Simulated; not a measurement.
# Nd2Cr2As2O2, PBE: a self-consistent calculation at fixed positions

Program: an electronic-structure code (development build), plane waves with its own PAW datasets. The cell is strained, with displaced atoms. It was generated, and needn't be a real material.

## Input

Lengths are in Å, energies in eV and positions fractional. Keys for the starting density, mixing and convergence are left out.

```yaml
crystal:
  lattice:
    - [3.858909, 0.017884, 0.024211]
    - [0.017884, 4.00888, -0.074046]
    - [0.05413, -0.165551, 8.635951]
  atoms:
    - { symbol: Nd, position: [0.285815, 0.297941, 0.129651] }
    - { symbol: Nd, position: [0.826161, 0.714766, 0.849658] }
    - { symbol: Cr, position: [0.768015, 0.298444, 0.498714] }
    - { symbol: Cr, position: [0.214264, 0.771165, 0.511716] }
    - { symbol: As, position: [0.309817, 0.257095, 0.665878] }
    - { symbol: As, position: [0.77013, 0.751179, 0.337971] }
    - { symbol: O, position: [0.766696, 0.195535, 0.996596] }
    - { symbol: O, position: [0.233113, 0.765205, 0.000243] }
kpoints:
  mp_grid: { grid: [5, 5, 2], shift: [0.5, 0.0, 0.0] }
magnetization:
  spin_polarized: false
scf:
  occupations: { method: fermi_dirac }
  lower_state_search: "off"
hamiltonian:
  pseudopotentials: { kind: paw }
  xc: pbe
basis:
  ecutwfc: 420
```

## Result

- Free energy: -32269.0197 eV per cell, -4033.6275 eV per atom (its zero depends on the PAW datasets)
- Energy extrapolated to zero smearing: -32268.4468 eV per cell
- Valence electrons: 98
- k-points at the start of the run: 26
- Spin: not polarised

Electrons near each atom are the smooth valence density's integral over a sphere (radii in Å: Nd 1.40, Cr 1.40, As 1.40, O 0.95). The spheres may overlap, only waves up to 11 Å⁻¹ are summed, and the values aren't ionic charges.

| Atom | Electrons |
|---|---|
| Nd 1 | 11.66 |
| Nd 2 | 11.73 |
| Cr 3 | 13.66 |
| Cr 4 | 13.64 |
| As 5 | 14.47 |
| As 6 | 14.41 |
| O 7 | 5.70 |
| O 8 | 5.74 |

Long-wave Fourier components of the smooth valence density, as the integral over the cell of the density times exp(-iG·r), in electrons:

| h k l | d, Å | Re | Im |
|---|---|---|---|
| 0 0 1 | 8.631 | -13.5 | 2.21 |
| 0 0 2 | 4.315 | 18.2 | -1.47 |
| 0 1 0 | 4.007 | -4.68 | 0.89 |
| 1 0 0 | 3.859 | 3.99 | 0.20 |
| 0 1 -1 | 3.688 | -5.10 | -0.98 |
| 0 1 1 | 3.583 | 8.05 | -1.08 |
| 1 0 1 | 3.539 | 7.55 | -2.26 |
| 1 0 -1 | 3.506 | -8.01 | -1.64 |
| 0 1 -2 | 2.993 | 29.4 | -1.59 |
| 1 0 2 | 2.895 | -25.2 | 7.13 |
| 0 1 2 | 2.882 | -26.2 | 0.14 |
| 0 0 3 | 2.877 | -0.32 | -0.79 |
| 1 0 -2 | 2.858 | 33.7 | -8.98 |
| 1 1 0 | 2.792 | -3.69 | 8.00 |

This state isn't known to be the ground state. Spin polarisation was switched off, and a magnetic state may lie much lower.
